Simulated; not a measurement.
# Rb3Cl6Sc, a composed functional: a self-consistent calculation at fixed positions

Program: an electronic-structure code (development build), plane waves with its own PAW datasets. The cell is strained, with displaced atoms. It was generated, and needn't be a real material.

## Input

Lengths are in Å, energies in eV and positions fractional. Keys for the starting density, mixing and convergence are left out.

```yaml
crystal:
  lattice:
    - [-0.0872, 5.373664, 5.306388]
    - [5.230141, -0.016275, 5.235463]
    - [5.301062, 5.373661, -0.087197]
  atoms:
    - { symbol: Rb, position: [0.231894, 0.220313, 0.198729] }
    - { symbol: Rb, position: [0.728888, 0.755069, 0.752172] }
    - { symbol: Rb, position: [0.469196, 0.499586, 0.487244] }
    - { symbol: Cl, position: [0.242633, 0.799022, 0.738761] }
    - { symbol: Cl, position: [0.724487, 0.237161, 0.815819] }
    - { symbol: Cl, position: [0.774916, 0.252095, 0.250801] }
    - { symbol: Cl, position: [0.23031, 0.774467, 0.273535] }
    - { symbol: Cl, position: [0.736614, 0.838941, 0.261009] }
    - { symbol: Cl, position: [0.215721, 0.240752, 0.762816] }
    - { symbol: Sc, position: [0.005485, 0.041873, 0.939226] }
kpoints:
  mp_grid: { grid: [3, 3, 3], shift: [0.0, 0.0, 0.0] }
magnetization:
  spin_polarized: false
scf:
  occupations: { method: fermi_dirac }
  lower_state_search: "off"
hamiltonian:
  pseudopotentials: { kind: paw }
  xc: { exchange: r2scan, correlation: pbe }
basis:
  ecutwfc: 500
```

## Result

- Free energy: -18496.0026 eV per cell, -1849.6003 eV per atom (its zero depends on the PAW datasets)
- Energy extrapolated to zero smearing: -18496.0026 eV per cell
- Valence electrons: 80
- k-points at the start of the run: 14
- Spin: not polarised

Electrons near each atom are the smooth valence density's integral over a sphere (radii in Å: Rb 1.40, Cl 1.28, Sc 1.40). The spheres may overlap, only waves up to 11 Å⁻¹ are summed, and the values aren't ionic charges.

| Atom | Electrons |
|---|---|
| Rb 1 | 7.47 |
| Rb 2 | 7.44 |
| Rb 3 | 7.70 |
| Cl 4 | 6.31 |
| Cl 5 | 6.34 |
| Cl 6 | 6.31 |
| Cl 7 | 6.33 |
| Cl 8 | 6.27 |
| Cl 9 | 6.41 |
| Sc 10 | 9.77 |

Long-wave Fourier components of the smooth valence density, as its integral over the cell times exp(-iG·r), in electrons:

| h k l | d, Å | Re | Im |
|---|---|---|---|
| 1 0 0 | 6.221 | 3.73 | -1.59 |
| 0 0 1 | 6.221 | 4.76 | 2.35 |
| 0 1 0 | 6.110 | 9.93 | -3.40 |
| 1 1 1 | 6.086 | 2.97 | -3.31 |
| 1 0 1 | 5.382 | 13.6 | 3.34 |
| 1 1 0 | 5.313 | 13.9 | -4.10 |
| 0 1 1 | 5.307 | 12.8 | -7.06 |
| 1 0 -1 | 3.812 | 12.6 | -0.23 |
| 0 1 -1 | 3.787 | 13.3 | -8.08 |
| 1 -1 0 | 3.785 | 13.2 | 4.07 |
| 2 1 1 | 3.775 | 12.5 | 5.88 |
| 1 1 2 | 3.773 | 10.9 | 13.2 |
| 1 2 1 | 3.700 | 14.9 | 8.34 |
| 2 0 1 | 3.246 | 2.97 | -0.44 |

This state isn't known to be the ground state.
